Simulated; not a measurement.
# Dy4P4, PBE: a self-consistent calculation at fixed positions

Program: an electronic-structure code (development build), plane waves with its own PAW datasets. The cell is a known structure type with other elements put in, then strained and with its atoms displaced. It was generated, and needn't be a real material.

## Input

Lengths are in Å, energies in eV and positions fractional. Keys for the starting density, mixing and convergence are left out.

```yaml
crystal:
  lattice:
    - [4.011933, -0.106429, 0.111712]
    - [-2.098137, 3.425051, 0.004804]
    - [0.373645, 0.234279, 13.483179]
  atoms:
    - { symbol: Dy, position: [0.283535, 0.676335, 0.121184] }
    - { symbol: Dy, position: [0.719094, 0.214467, 0.642212] }
    - { symbol: Dy, position: [0.347322, 0.698891, 0.368116] }
    - { symbol: Dy, position: [0.763799, 0.420034, 0.882682] }
    - { symbol: P, position: [0.987196, 0.026222, 0.00196] }
    - { symbol: P, position: [0.971021, 0.048556, 0.501634] }
    - { symbol: P, position: [0.666211, 0.292661, 0.265035] }
    - { symbol: P, position: [0.278796, 0.640797, 0.754616] }
kpoints:
  mp_grid: { grid: [5, 5, 2], shift: [0.5, 0.0, 0.5] }
magnetization:
  spin_polarized: false
scf:
  occupations: { method: fermi_dirac }
  lower_state_search: "off"
hamiltonian:
  pseudopotentials: { kind: paw }
  xc: pbe
basis:
  ecutwfc: 420
```

## Result

- Free energy: -45437.2974 eV per cell, -5679.6622 eV per atom (its zero depends on the PAW datasets)
- Energy extrapolated to zero smearing: -45435.8767 eV per cell
- Valence electrons: 100
- k-points at the start of the run: 25
- Spin: not polarised

Electrons near each atom are the smooth valence density's integral over a sphere (radii in Å: Dy 1.40, P 1.39). The spheres may overlap, only waves up to 11 Å⁻¹ are summed, and the values aren't ionic charges.

| Atom | Electrons |
|---|---|
| Dy 1 | 17.92 |
| Dy 2 | 18.19 |
| Dy 3 | 18.05 |
| Dy 4 | 18.06 |
| P 5 | 4.66 |
| P 6 | 4.57 |
| P 7 | 4.71 |
| P 8 | 4.87 |

Long-wave Fourier components of the smooth valence density, as the integral over the cell of the density times exp(-iG·r), in electrons:

| h k l | d, Å | Re | Im |
|---|---|---|---|
| 0 0 1 | 13.460 | 2.82 | 0.49 |
| 0 0 2 | 6.730 | -2.71 | 1.15 |
| 0 0 3 | 4.487 | 7.60 | -2.01 |
| 1 -1 0 | 3.527 | -40.1 | 10.8 |
| 1 -1 1 | 3.438 | 19.0 | -12.7 |
| 1 -1 -1 | 3.387 | -16.8 | -7.99 |
| 0 1 0 | 3.366 | -16.9 | 3.73 |
| 0 0 4 | 3.365 | -43.6 | 3.28 |
| 1 0 0 | 3.360 | -9.04 | 2.84 |
| 1 0 1 | 3.312 | -26.6 | 6.28 |
| 0 1 1 | 3.295 | 16.4 | 4.88 |
| 0 1 -1 | 3.237 | -40.1 | 3.29 |
| 1 0 -1 | 3.210 | 37.8 | -7.91 |
| 1 -1 2 | 3.164 | 18.2 | 7.30 |

This state isn't known to be the ground state. Spin polarisation was switched off, and a magnetic state may lie much lower.
